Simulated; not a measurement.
# TiSmO3, LC-ωPBE: a self-consistent calculation at fixed positions

Program: an electronic-structure code (development build), plane waves with its own PAW datasets. The cell is a known structure type with other elements put in, at an estimated volume. It was generated, and needn't be a real material.

## Input

Lengths are in Å, energies in eV and positions fractional. Keys for the starting density, mixing and convergence are left out.

```yaml
crystal:
  lattice:
    - [3.85629, 0.0, 0.0]
    - [0.0, 3.85629, 0.0]
    - [0.0, 0.0, 3.85629]
  atoms:
    - { symbol: Ti, position: [0.5, 0.5, 0.5], spin: 1.0 }
    - { symbol: Sm, position: [0.0, 0.0, 0.0], spin: 5.0 }
    - { symbol: O, position: [0.5, 0.5, 0.0] }
    - { symbol: O, position: [0.0, 0.5, 0.5] }
    - { symbol: O, position: [0.5, 0.0, 0.5] }
kpoints:
  mp_grid: { grid: [5, 5, 5], shift: [0, 0, 0] }
magnetization:
  spin_polarized: true
scf:
  occupations: { method: fermi_dirac, width: 0.0328 }
hamiltonian:
  pseudopotentials: { kind: paw }
  xc: lc_wpbe
basis:
  ecutwfc: 420
```

## Result

- Free energy: -12452.6271 eV per cell, -2490.5254 eV per atom (its zero depends on the PAW datasets)
- Energy extrapolated to zero smearing: -12452.6271 eV per cell
- Valence electrons: 46
- k-points at the start of the run: 10
- Spin: collinear
- Total spin moment of the cell: about 6.0 μB

Electrons near each atom are the smooth valence density's integral over a sphere (radii in Å: Ti 1.40, Sm 1.40, O 0.95). The spheres may overlap, only waves up to 11 Å⁻¹ are summed, and the values aren't ionic charges. The spin moments are the program's own, from other spheres that don't overlap.

| Atom | Electrons | Spin moment, μB |
|---|---|---|
| Ti 1 | 12.20 | 0.03 |
| Sm 2 | 13.82 | 5.80 |
| O 3 | 5.82 | -0.01 |
| O 4 | 5.82 | -0.01 |
| O 5 | 5.82 | -0.01 |

Long-wave Fourier components of the smooth valence density, as the integral over the cell of the density times exp(-iG·r), in electrons:

| h k l | d, Å | Re | Im |
|---|---|---|---|
| 0 0 1 | 3.856 | -2.70 | 0.00 |
| 0 1 0 | 3.856 | -2.70 | 0.00 |
| 1 0 0 | 3.856 | -2.70 | 0.00 |
| 0 1 1 | 2.727 | 10.3 | 0.00 |
| 0 1 -1 | 2.727 | 10.3 | 0.00 |
| 1 0 1 | 2.727 | 10.4 | 0.00 |
| 1 0 -1 | 2.727 | 10.4 | 0.00 |
| 1 1 0 | 2.727 | 10.3 | 0.00 |
| 1 -1 0 | 2.727 | 10.3 | 0.00 |
| 1 1 1 | 2.226 | 11.5 | 0.00 |
| 1 1 -1 | 2.226 | 11.5 | 0.00 |
| 1 -1 1 | 2.226 | 11.5 | 0.00 |
| 1 -1 -1 | 2.226 | 11.5 | 0.00 |
| 0 0 2 | 1.928 | 18.1 | 0.00 |

This state isn't known to be the ground state. A hybrid can settle in a wrong state on a partly filled d or f shell, so these values are doubtful.
